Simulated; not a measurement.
# BiNaF6, r2SCAN: a self-consistent calculation at fixed positions

Program: an electronic-structure code (development build), plane waves with its own PAW datasets. The cell matches entry 1527497 of the Crystallography Open Database, at 0.994 times its volume per atom.

## Input

Lengths are in Å, energies in eV and positions fractional. Keys for the starting density, mixing and convergence are left out.

```yaml
crystal:
  lattice:
    - [5.457789, 0.0, 0.0]
    - [-2.728895, 4.726587, 0.0]
    - [0.0, -3.151055, 5.043894]
  atoms:
    - { symbol: Bi, position: [0.0, 0.0, 0.0] }
    - { symbol: Na, position: [0.5, 0.0, 0.5] }
    - { symbol: F, position: [0.399, 0.214, 0.24] }
    - { symbol: F, position: [0.026, 0.425, 0.24] }
    - { symbol: F, position: [0.815, 0.841, 0.24] }
    - { symbol: F, position: [0.601, 0.786, 0.76] }
    - { symbol: F, position: [0.974, 0.575, 0.76] }
    - { symbol: F, position: [0.185, 0.159, 0.76] }
kpoints:
  mp_grid: { grid: [4, 5, 4], shift: [0.0, 0.5, 0.5] }
magnetization:
  spin_polarized: false
scf:
  occupations: { method: fermi_dirac }
  lower_state_search: "off"
hamiltonian:
  pseudopotentials: { kind: paw }
  xc: r2scan
basis:
  ecutwfc: 500
```

## Result

- Free energy: -18759.1398 eV per cell, -2344.8925 eV per atom (its zero depends on the PAW datasets)
- Energy extrapolated to zero smearing: -18759.1398 eV per cell
- Valence electrons: 66
- k-points at the start of the run: 40
- Spin: not polarised

Electrons near each atom are the smooth valence density's integral over a sphere (radii in Å: Bi 1.40, Na 1.40, F 0.96). The spheres may overlap, only waves up to 11 Å⁻¹ are summed, and the values aren't ionic charges.

| Atom | Electrons |
|---|---|
| Bi 1 | 13.17 |
| Na 2 | 8.14 |
| F 3 | 6.70 |
| F 4 | 6.70 |
| F 5 | 6.70 |
| F 6 | 6.70 |
| F 7 | 6.70 |
| F 8 | 6.70 |

Long-wave Fourier components of the smooth valence density, as its integral over the cell times exp(-iG·r), in electrons:

| h k l | d, Å | Re | Im |
|---|---|---|---|
| 0 0 1 | 5.044 | 5.83 | 0.00 |
| 0 1 -1 | 4.512 | 10.3 | 0.00 |
| 1 0 0 | 4.512 | 10.3 | 0.00 |
| 1 -1 0 | 4.512 | 10.3 | 0.00 |
| 0 1 0 | 4.009 | 15.4 | 0.00 |
| 1 0 -1 | 4.009 | 15.4 | 0.00 |
| 1 -1 1 | 4.009 | 15.4 | 0.00 |
| 1 0 1 | 2.954 | 16.3 | 0.00 |
| 1 -1 -1 | 2.954 | 16.3 | 0.00 |
| 0 1 -2 | 2.954 | 16.3 | 0.00 |
| 1 1 -1 | 2.729 | -0.27 | 0.00 |
| 1 -2 1 | 2.729 | -0.27 | 0.00 |
| 2 -1 0 | 2.729 | -0.27 | 0.00 |
| 0 1 1 | 2.549 | -5.72 | 0.00 |

This state isn't known to be the ground state.
